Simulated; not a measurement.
# SmS, PBEsol +U with spin-orbit coupling: a self-consistent calculation at fixed positions

Program: an electronic-structure code (development build), plane waves with its own PAW datasets. The cell is a known structure type with other elements put in, at an estimated volume. It was generated, and needn't be a real material.

## Input

Lengths are in Å, energies in eV and positions fractional. Keys for the starting density, mixing and convergence are left out.

```yaml
crystal:
  lattice:
    - [0.0, 2.92164873, 2.92164873]
    - [2.92164873, 0.0, 2.92164873]
    - [2.92164873, 2.92164873, 0.0]
  atoms:
    - { symbol: Sm, position: [0.0, 0.0, 0.0] }
    - { symbol: S, position: [0.5, 0.5, 0.5] }
kpoints:
  mp_grid: { grid: [5, 5, 5], shift: [0.0, 0.0, 0.0] }
magnetization:
  noncollinear: true
  spin_orbit: true
scf:
  occupations: { method: fermi_dirac }
hamiltonian:
  pseudopotentials: { kind: paw_fr }
  xc: pbesol
  hubbard:
    projectors: all-electron-ortho-atomic
    sites: [{ species: Sm, l: f, u: 3.99, j: 0.36 }]
basis:
  ecutwfc: 420
```

## Result

- Free energy: -9039.4716 eV per cell, -4519.7358 eV per atom (its zero depends on the PAW datasets)
- Energy extrapolated to zero smearing: -9039.4543 eV per cell
- Valence electrons: 22
- k-points at the start of the run: 10
- Spin: spinor wavefunctions, with every site's spin moment under 0.01 μB

Electrons near each atom are the smooth valence density's integral over a sphere (radii in Å: Sm 1.40, S 1.32). The spheres may overlap, only waves up to 11 Å⁻¹ are summed, and the values aren't ionic charges.

| Atom | Electrons |
|---|---|
| Sm 1 | 13.77 |
| S 2 | 5.37 |

Eigenvalues of the Hubbard occupation matrices (spin and orbital together):

- Sm 1 4f: 0.00 0.00 0.00 0.00 0.00 0.00 0.01 0.01 0.96 0.96 0.96 0.96 0.98 0.98

Long-wave Fourier components of the smooth valence density, as its integral over the cell times exp(-iG·r), in electrons:

| h k l | d, Å | Re | Im |
|---|---|---|---|
| 0 0 1 | 3.374 | 6.53 | 0.00 |
| 0 1 0 | 3.374 | 6.53 | 0.00 |
| 1 0 0 | 3.374 | 6.53 | 0.00 |
| 1 1 1 | 3.374 | 6.53 | 0.00 |
| 0 1 1 | 2.922 | 11.1 | 0.00 |
| 1 0 1 | 2.922 | 11.1 | 0.00 |
| 1 1 0 | 2.922 | 11.1 | 0.00 |
| 0 1 -1 | 2.066 | 6.41 | 0.00 |
| 1 0 -1 | 2.066 | 6.41 | 0.00 |
| 1 1 2 | 2.066 | 6.41 | 0.00 |
| 1 2 1 | 2.066 | 6.41 | 0.00 |
| 1 -1 0 | 2.066 | 6.41 | 0.00 |
| 2 1 1 | 2.066 | 6.41 | 0.00 |
| 0 1 2 | 1.762 | 3.77 | 0.00 |

A later search on this cell and these settings reached a state 1271 meV per atom lower, so the state above isn't the ground state. An open f shell has many self-consistent states, and a run often ends in a higher one.
